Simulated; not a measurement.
# Ru2Ti4S8, revPBE: a self-consistent calculation at fixed positions

Program: an electronic-structure code (development build), plane waves with its own PAW datasets. The cell is a known structure type with other elements put in, at an estimated volume. It was generated, and needn't be a real material.

## Input

Lengths are in Å, energies in eV and positions fractional. Keys for the starting density, mixing and convergence are left out.

```yaml
crystal:
  lattice:
    - [0.0, 4.977684, 4.977684]
    - [4.977684, 0.0, 4.977684]
    - [4.977684, 4.977684, 0.0]
  atoms:
    - { symbol: Ru, position: [0.0, 0.0, 0.0] }
    - { symbol: Ru, position: [0.25, 0.25, 0.25] }
    - { symbol: Ti, position: [0.625, 0.625, 0.625] }
    - { symbol: Ti, position: [0.125, 0.625, 0.625] }
    - { symbol: Ti, position: [0.625, 0.625, 0.125] }
    - { symbol: Ti, position: [0.625, 0.125, 0.625] }
    - { symbol: S, position: [0.3842, 0.3842, 0.3842] }
    - { symbol: S, position: [0.4026, 0.8658, 0.8658] }
    - { symbol: S, position: [0.3842, 0.3842, 0.8474] }
    - { symbol: S, position: [0.8658, 0.4026, 0.8658] }
    - { symbol: S, position: [0.8474, 0.3842, 0.3842] }
    - { symbol: S, position: [0.8658, 0.8658, 0.8658] }
    - { symbol: S, position: [0.3842, 0.8474, 0.3842] }
    - { symbol: S, position: [0.8658, 0.8658, 0.4026] }
kpoints:
  mp_grid: { grid: [3, 3, 3], shift: [0.0, 0.0, 0.0] }
magnetization:
  spin_polarized: false
scf:
  occupations: { method: fermi_dirac }
  lower_state_search: "off"
hamiltonian:
  pseudopotentials: { kind: paw }
  xc: revpbe
basis:
  ecutwfc: 420
```

## Result

- Free energy: -29027.4166 eV per cell, -2073.3869 eV per atom (its zero depends on the PAW datasets)
- Energy extrapolated to zero smearing: -29027.2114 eV per cell
- Valence electrons: 128
- k-points at the start of the run: 4
- Spin: not polarised

Electrons near each atom are the smooth valence density's integral over a sphere (radii in Å: Ru 1.40, Ti 1.40, S 1.32). The spheres may overlap, only waves up to 11 Å⁻¹ are summed, and the values aren't ionic charges.

| Atom | Electrons |
|---|---|
| Ru 1 | 15.25 |
| Ru 2 | 15.25 |
| Ti 3 | 11.21 |
| Ti 4 | 11.21 |
| Ti 5 | 11.21 |
| Ti 6 | 11.21 |
| S 7 | 5.61 |
| S 8 | 5.61 |
| S 9 | 5.61 |
| S 10 | 5.61 |
| S 11 | 5.61 |
| S 12 | 5.61 |
| S 13 | 5.61 |
| S 14 | 5.61 |

Long-wave Fourier components of the smooth valence density, as its integral over the cell times exp(-iG·r), in electrons:

| h k l | d, Å | Re | Im |
|---|---|---|---|
| 0 1 0 | 5.748 | -3.00 | 3.00 |
| 1 0 0 | 5.748 | -3.00 | 3.00 |
| 1 1 1 | 5.748 | -3.00 | -3.00 |
| 0 0 1 | 5.748 | -3.00 | 3.00 |
| 0 1 -1 | 3.520 | 22.2 | 0.00 |
| 1 0 -1 | 3.520 | 22.2 | 0.00 |
| 1 1 2 | 3.520 | 22.2 | 0.00 |
| 1 2 1 | 3.520 | 22.2 | 0.00 |
| 1 -1 0 | 3.520 | 22.2 | 0.00 |
| 2 1 1 | 3.520 | 22.2 | 0.00 |
| 0 2 1 | 3.002 | 19.5 | 19.5 |
| 1 2 0 | 3.002 | 19.5 | 19.5 |
| 1 2 2 | 3.002 | 19.5 | -19.5 |
| 1 -1 1 | 3.002 | 19.5 | -19.5 |

This state isn't known to be the ground state.
